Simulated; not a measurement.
# Ga2Hf4, PBE: a self-consistent calculation at fixed positions

Program: an electronic-structure code (development build), plane waves with its own PAW datasets. The cell is strained, with displaced atoms. It was generated, and needn't be a real material.

## Input

Lengths are in Å, energies in eV and positions fractional. Keys for the starting density, mixing and convergence are left out.

```yaml
crystal:
  lattice:
    - [-0.005619, 0.005022, 5.397215]
    - [3.391116, -3.421142, 2.691884]
    - [3.402454, 3.426861, -2.698985]
  atoms:
    - { symbol: Ga, position: [0.224484, 0.975602, 0.990606] }
    - { symbol: Ga, position: [0.722704, 0.012211, 0.042267] }
    - { symbol: Hf, position: [0.665716, 0.491734, 0.838281] }
    - { symbol: Hf, position: [0.138021, 0.147303, 0.520544] }
    - { symbol: Hf, position: [0.312107, 0.52685, 0.164501] }
    - { symbol: Hf, position: [0.866644, 0.794505, 0.525533] }
kpoints:
  mp_grid: { grid: [4, 4, 4], shift: [0.0, 0.0, 0.5] }
magnetization:
  spin_polarized: false
scf:
  occupations: { method: fermi_dirac }
  lower_state_search: "off"
hamiltonian:
  pseudopotentials: { kind: paw }
  xc: pbe
basis:
  ecutwfc: 420
```

## Result

- Free energy: -70453.0833 eV per cell, -11742.1805 eV per atom (its zero depends on the PAW datasets)
- Energy extrapolated to zero smearing: -70452.9758 eV per cell
- Valence electrons: 130
- k-points at the start of the run: 32
- Spin: not polarised

Electrons near each atom are the smooth valence density's integral over a sphere (radii in Å: Ga 1.40, Hf 1.40). The spheres may overlap, only waves up to 11 Å⁻¹ are summed, and the values aren't ionic charges.

| Atom | Electrons |
|---|---|
| Ga 1 | 12.49 |
| Ga 2 | 12.41 |
| Hf 3 | 23.82 |
| Hf 4 | 23.89 |
| Hf 5 | 23.90 |
| Hf 6 | 23.90 |

Long-wave Fourier components of the smooth valence density, as its integral over the cell times exp(-iG·r), in electrons:

| h k l | d, Å | Re | Im |
|---|---|---|---|
| 0 0 1 | 4.829 | 1.27 | 3.84 |
| 0 1 0 | 4.821 | -2.13 | 6.93 |
| 1 0 0 | 4.244 | 8.90 | -1.73 |
| 1 1 -1 | 4.236 | -3.74 | 4.39 |
| 1 0 -1 | 4.230 | -7.95 | -2.72 |
| 1 1 0 | 4.222 | 9.18 | -1.93 |
| 0 1 -1 | 3.426 | -19.0 | -1.33 |
| 0 1 1 | 3.397 | -14.3 | -0.81 |
| 2 1 -1 | 2.699 | 45.8 | 3.98 |
| 1 0 1 | 2.664 | -50.0 | 1.61 |
| 1 -1 0 | 2.663 | 38.9 | -4.92 |
| 1 1 -2 | 2.662 | -46.6 | -8.06 |
| 1 2 -1 | 2.657 | 39.5 | 15.0 |
| 1 0 -2 | 2.654 | 45.7 | 6.22 |

This state isn't known to be the ground state.
